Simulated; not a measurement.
# O8Cd2Na2Cu2, r2SCAN: a self-consistent calculation at fixed positions

Program: an electronic-structure code (development build), plane waves with its own PAW datasets. The cell is a known structure type with other elements put in, at an estimated volume. It was generated, and needn't be a real material.

## Input

Lengths are in Å, energies in eV and positions fractional. Keys for the starting density, mixing and convergence are left out.

```yaml
crystal:
  lattice:
    - [2.91104074, 4.58936561, 0.0]
    - [2.91104074, -4.58936561, 0.0]
    - [0.0, 0.0, -7.03115954]
  atoms:
    - { symbol: O, position: [0.73, 0.83, 0.75] }
    - { symbol: O, position: [0.27, 0.17, 0.25] }
    - { symbol: O, position: [0.83, 0.73, 0.25] }
    - { symbol: O, position: [0.17, 0.27, 0.75] }
    - { symbol: Cd, position: [0.2, 0.8, 0.75] }
    - { symbol: Cd, position: [0.8, 0.2, 0.25] }
    - { symbol: Na, position: [0.5, 0.5, 0.0] }
    - { symbol: Na, position: [0.5, 0.5, 0.5] }
    - { symbol: Cu, position: [0.85, 0.15, 0.75] }
    - { symbol: Cu, position: [0.15, 0.85, 0.25] }
    - { symbol: O, position: [0.25, 0.75, 0.43] }
    - { symbol: O, position: [0.75, 0.25, 0.93] }
    - { symbol: O, position: [0.75, 0.25, 0.57] }
    - { symbol: O, position: [0.25, 0.75, 0.07] }
kpoints:
  mp_grid: { grid: [4, 4, 3], shift: [0.5, 0.5, 0.0] }
magnetization:
  spin_polarized: false
scf:
  occupations: { method: fermi_dirac }
  lower_state_search: "off"
hamiltonian:
  pseudopotentials: { kind: paw }
  xc: r2scan
basis:
  ecutwfc: 500
```

## Result

- Free energy: -37305.1932 eV per cell, -2664.6567 eV per atom (its zero depends on the PAW datasets)
- Energy extrapolated to zero smearing: -37305.0569 eV per cell
- Valence electrons: 144
- k-points at the start of the run: 12
- Spin: not polarised

Electrons near each atom are the smooth valence density's integral over a sphere (radii in Å: O 0.95, Cd 1.40, Na 1.40, Cu 1.40). The spheres may overlap, only waves up to 11 Å⁻¹ are summed, and the values aren't ionic charges.

| Atom | Electrons |
|---|---|
| O 1 | 5.75 |
| O 2 | 5.75 |
| O 3 | 5.75 |
| O 4 | 5.75 |
| Cd 5 | 18.44 |
| Cd 6 | 18.44 |
| Na 7 | 8.39 |
| Na 8 | 8.39 |
| Cu 9 | 23.29 |
| Cu 10 | 23.29 |
| O 11 | 5.78 |
| O 12 | 5.78 |
| O 13 | 5.78 |
| O 14 | 5.78 |

Long-wave Fourier components of the smooth valence density, as its integral over the cell times exp(-iG·r), in electrons:

| h k l | d, Å | Re | Im |
|---|---|---|---|
| 0 1 0 | 4.917 | 18.3 | 0.00 |
| 1 0 0 | 4.917 | 18.3 | 0.00 |
| 1 -1 0 | 4.589 | -25.5 | 0.00 |
| 0 1 1 | 4.029 | 5.86 | 0.00 |
| 0 1 -1 | 4.029 | -5.86 | 0.00 |
| 1 0 1 | 4.029 | -5.86 | 0.00 |
| 1 0 -1 | 4.029 | 5.86 | 0.00 |
| 1 -1 1 | 3.843 | -23.6 | 0.00 |
| 1 -1 -1 | 3.843 | 23.6 | 0.00 |
| 0 0 2 | 3.516 | -52.3 | 0.00 |
| 1 1 0 | 2.911 | 68.6 | 0.00 |
| 0 1 2 | 2.860 | -40.6 | 0.00 |
| 0 1 -2 | 2.860 | -40.6 | 0.00 |
| 1 0 2 | 2.860 | -40.6 | 0.00 |

This state isn't known to be the ground state.
